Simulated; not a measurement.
# PaO2, CAM-B3LYP: a self-consistent calculation at fixed positions

Program: an electronic-structure code (development build), plane waves with its own PAW datasets. The cell is strained, with displaced atoms. It was generated, and needn't be a real material.

## Input

Lengths are in Å, energies in eV and positions fractional. Keys for the starting density, mixing and convergence are left out.

```yaml
crystal:
  lattice:
    - [-0.01294, 2.711009, 2.737848]
    - [2.667021, -0.008702, 2.733611]
    - [2.717222, 2.756973, -0.058904]
  atoms:
    - { symbol: Pa, position: [0.954655, 0.008707, 0.004279] }
    - { symbol: O, position: [0.287107, 0.2452, 0.21631] }
    - { symbol: O, position: [0.726724, 0.756278, 0.734998] }
kpoints:
  mp_grid: { grid: [3, 4, 3], shift: [0, 0, 0] }
magnetization:
  spin_polarized: false
scf:
  occupations: { method: cold, width: 0.0305 }
hamiltonian:
  pseudopotentials: { kind: paw }
  xc: cam_b3lyp
basis:
  ecutwfc: 420
```

## Result

The hybrid ran on the mesh above. Its free energy and density were then corrected to a 6×6×6 mesh, by adding the change that a BLYP run showed between the two meshes.

- Free energy: -14827.5302 eV per cell, -4942.5101 eV per atom (its zero depends on the PAW datasets)
- Valence electrons: 25
- k-points at the start of the run: 19
- Spin: not polarised

Electrons near each atom are the smooth valence density's integral over a sphere (radii in Å: Pa 1.40, O 0.95). The spheres may overlap, only waves up to 11 Å⁻¹ are summed, and the values aren't ionic charges.

| Atom | Electrons |
|---|---|
| Pa 1 | 9.71 |
| O 2 | 5.85 |
| O 3 | 5.81 |

Long-wave Fourier components of the smooth valence density, as the integral over the cell of the density times exp(-iG·r), in electrons:

| h k l | d, Å | Re | Im |
|---|---|---|---|
| 0 0 1 | 3.216 | 5.78 | -0.07 |
| 1 0 0 | 3.145 | 3.04 | 1.54 |
| 0 1 0 | 3.138 | 5.33 | -0.27 |
| 1 1 1 | 3.126 | 5.77 | 1.11 |
| 1 1 0 | 2.764 | -4.61 | 1.33 |
| 1 0 1 | 2.738 | -4.63 | 0.08 |
| 0 1 1 | 2.698 | -4.51 | -1.56 |
| 0 1 -1 | 1.964 | 7.48 | -0.99 |
| 1 0 -1 | 1.953 | 7.09 | -0.69 |
| 1 1 2 | 1.935 | 7.10 | 1.76 |
| 2 1 1 | 1.926 | 6.83 | 0.98 |
| 1 2 1 | 1.909 | 7.05 | 0.77 |
| 1 -1 0 | 1.909 | 6.88 | 0.21 |
| 1 1 -1 | 1.684 | -0.30 | 0.36 |

This state isn't known to be the ground state.
